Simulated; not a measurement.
# Gd2O2, a composed functional: a self-consistent calculation at fixed positions

Program: an electronic-structure code (development build), plane waves with its own PAW datasets. The cell is strained, with displaced atoms. It was generated, and needn't be a real material.

## Input

Lengths are in Å, energies in eV and positions fractional. Keys for the starting density, mixing and convergence are left out.

```yaml
crystal:
  lattice:
    - [-3.135637, 5.594808, 2.770045]
    - [2.778721, -0.106753, 2.626634]
    - [2.735918, 2.629519, -0.06395]
  atoms:
    - { symbol: Gd, position: [0.998494, 0.99872, 0.019862], spin: 7.0 }
    - { symbol: Gd, position: [0.498792, 0.487419, 0.03295], spin: 7.0 }
    - { symbol: O, position: [0.121459, 0.352062, 0.240518] }
    - { symbol: O, position: [0.613337, 0.836539, 0.282102] }
kpoints:
  mp_grid: { grid: [2, 3, 3], shift: [0, 0, 0] }
magnetization:
  spin_polarized: true
scf:
  occupations: { method: fermi_dirac }
hamiltonian:
  pseudopotentials: { kind: paw }
  xc:
    exchange: pbe
    correlation: pbe
    exx: { coeff: 0.205, omega: 0.121 }
basis:
  ecutwfc: 420
```

## Result

The hybrid ran on the mesh above. Its free energy and density were then corrected to a 3×6×6 mesh, by adding the change that a PBE run showed between the two meshes.

- Free energy: -19808.8482 eV per cell, -4952.2120 eV per atom (its zero depends on the PAW datasets)
- Valence electrons: 48
- k-points at the start of the run: 10
- Spin: collinear
- Total spin moment of the cell: about 15.7 μB

Electrons near each atom are the smooth valence density's integral over a sphere (radii in Å: Gd 1.40, O 0.95). The spheres may overlap, only waves up to 11 Å⁻¹ are summed, and the values aren't ionic charges. The spin moments are the program's own, from other spheres that don't overlap.

| Atom | Electrons | Spin moment, μB |
|---|---|---|
| Gd 1 | 15.68 | 6.91 |
| Gd 2 | 15.67 | 6.93 |
| O 3 | 5.69 | 0.01 |
| O 4 | 5.69 | 0.01 |

Long-wave Fourier components of the smooth valence density, as its integral over the cell times exp(-iG·r), in electrons:

| h k l | d, Å | Re | Im |
|---|---|---|---|
| 1 0 0 | 6.640 | -0.20 | -0.19 |
| 2 0 0 | 3.320 | 23.4 | -9.12 |
| 0 1 1 | 3.278 | -0.47 | -0.50 |
| 1 0 1 | 3.250 | 0.85 | 0.19 |
| 0 1 0 | 3.247 | -0.35 | -0.52 |
| 1 -1 0 | 3.209 | 23.3 | 8.51 |
| 0 0 1 | 3.148 | 20.7 | -12.8 |
| 1 1 1 | 3.053 | 19.4 | 6.63 |
| 1 -1 -1 | 2.837 | 10.8 | 3.24 |
| 2 0 1 | 2.734 | 10.3 | -3.08 |
| 1 1 0 | 2.692 | 10.5 | -1.09 |
| 2 -1 0 | 2.629 | 0.02 | 0.68 |
| 1 0 -1 | 2.561 | 1.11 | -1.50 |
| 2 1 1 | 2.448 | -0.20 | 0.28 |

This state isn't known to be the ground state.
